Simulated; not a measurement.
# Ba4Ga5H4Sn4, a composed functional: a self-consistent calculation at fixed positions

Program: an electronic-structure code (development build), plane waves with its own PAW datasets. The cell is a crystal's, with a point defect. It was generated, and needn't be a real material. It carries a charge of +1 e.

## Input

Lengths are in Å, energies in eV and positions fractional. Keys for the starting density, mixing and convergence are left out.

```yaml
crystal:
  lattice:
    - [4.703418, 0.00105, -5.464669]
    - [-4.701582, 8.141202, 1.5e-05]
    - [4.702634, 0.000618, 5.463994]
  atoms:
    - { symbol: Ba, position: [0.983546, 0.989703, 0.001331] }
    - { symbol: Ba, position: [0.995146, 0.498694, 0.955069] }
    - { symbol: Ba, position: [0.487644, 0.997183, 0.49595] }
    - { symbol: Ba, position: [0.512447, 0.517908, 0.523136] }
    - { symbol: Ga, position: [0.067521, 0.162574, 0.602936] }
    - { symbol: Ga, position: [0.035788, 0.672839, 0.608069] }
    - { symbol: Ga, position: [0.551867, 0.159268, 0.095864] }
    - { symbol: Ga, position: [0.535014, 0.653338, 0.097204] }
    - { symbol: H, position: [0.390835, 0.16997, 0.309623] }
    - { symbol: H, position: [0.393605, 0.66539, 0.264837] }
    - { symbol: H, position: [0.885531, 0.149548, 0.762461] }
    - { symbol: H, position: [0.902908, 0.648857, 0.782818] }
    - { symbol: Sn, position: [0.431612, 0.316303, 0.872719] }
    - { symbol: Sn, position: [0.446035, 0.815105, 0.881016] }
    - { symbol: Sn, position: [0.935445, 0.32229, 0.382606] }
    - { symbol: Sn, position: [0.939948, 0.822735, 0.366326] }
    - { symbol: Ga, position: [0.153034, 0.240733, 0.412359] }
kpoints:
  mp_grid: { grid: [3, 3, 3], shift: [0.5, 0.5, 0.5] }
magnetization:
  spin_polarized: false
scf:
  occupations: { method: fermi_dirac, width: 0.0413 }
  lower_state_search: "off"
hamiltonian:
  pseudopotentials: { kind: paw }
  xc: { exchange: r2scan, correlation: pbe }
total_charge: 1
basis:
  ecutwfc: 500
```

## Result

- Free energy: -67029.9864 eV per cell, -3942.9404 eV per atom (its zero depends on the PAW datasets)
- Energy extrapolated to zero smearing: -67029.9790 eV per cell
- Valence electrons: 164
- k-points at the start of the run: 14
- Spin: not polarised

Electrons near each atom are the smooth valence density's integral over a sphere (radii in Å: Ba 1.40, Ga 1.40, H 0.66, Sn 1.40). The spheres may overlap, only waves up to 11 Å⁻¹ are summed, and the values aren't ionic charges.

| Atom | Electrons |
|---|---|
| Ba 1 | 7.37 |
| Ba 2 | 7.33 |
| Ba 3 | 7.32 |
| Ba 4 | 7.37 |
| Ga 5 | 12.75 |
| Ga 6 | 11.95 |
| Ga 7 | 11.82 |
| Ga 8 | 12.01 |
| H 9 | 0.60 |
| H 10 | 0.66 |
| H 11 | 0.63 |
| H 12 | 0.69 |
| Sn 13 | 12.27 |
| Sn 14 | 12.26 |
| Sn 15 | 12.75 |
| Sn 16 | 12.23 |
| Ga 17 | 13.57 |

Long-wave Fourier components of the smooth valence density, as the integral over the cell of the density times exp(-iG·r), in electrons:

| h k l | d, Å | Re | Im |
|---|---|---|---|
| 0 1 0 | 8.142 | 1.01 | -10.5 |
| 1 0 0 | 6.532 | 6.20 | -9.73 |
| 0 0 1 | 6.531 | -9.39 | -2.32 |
| 1 -1 0 | 6.530 | 12.3 | 5.01 |
| 0 1 -1 | 6.530 | 4.55 | 14.7 |
| 1 0 -1 | 5.464 | -56.7 | 11.8 |
| 1 -1 1 | 4.703 | -5.03 | -6.30 |
| 1 1 -1 | 4.537 | 12.1 | 8.40 |
| 1 -1 -1 | 4.537 | -12.8 | 2.14 |
| 1 1 0 | 4.319 | -8.97 | -7.17 |
| 0 1 1 | 4.319 | -6.02 | 6.80 |
| 1 -2 0 | 4.318 | -4.80 | 7.58 |
| 0 2 -1 | 4.318 | 9.19 | -4.54 |
| 1 0 1 | 4.073 | -31.5 | 4.56 |

This state isn't known to be the ground state.
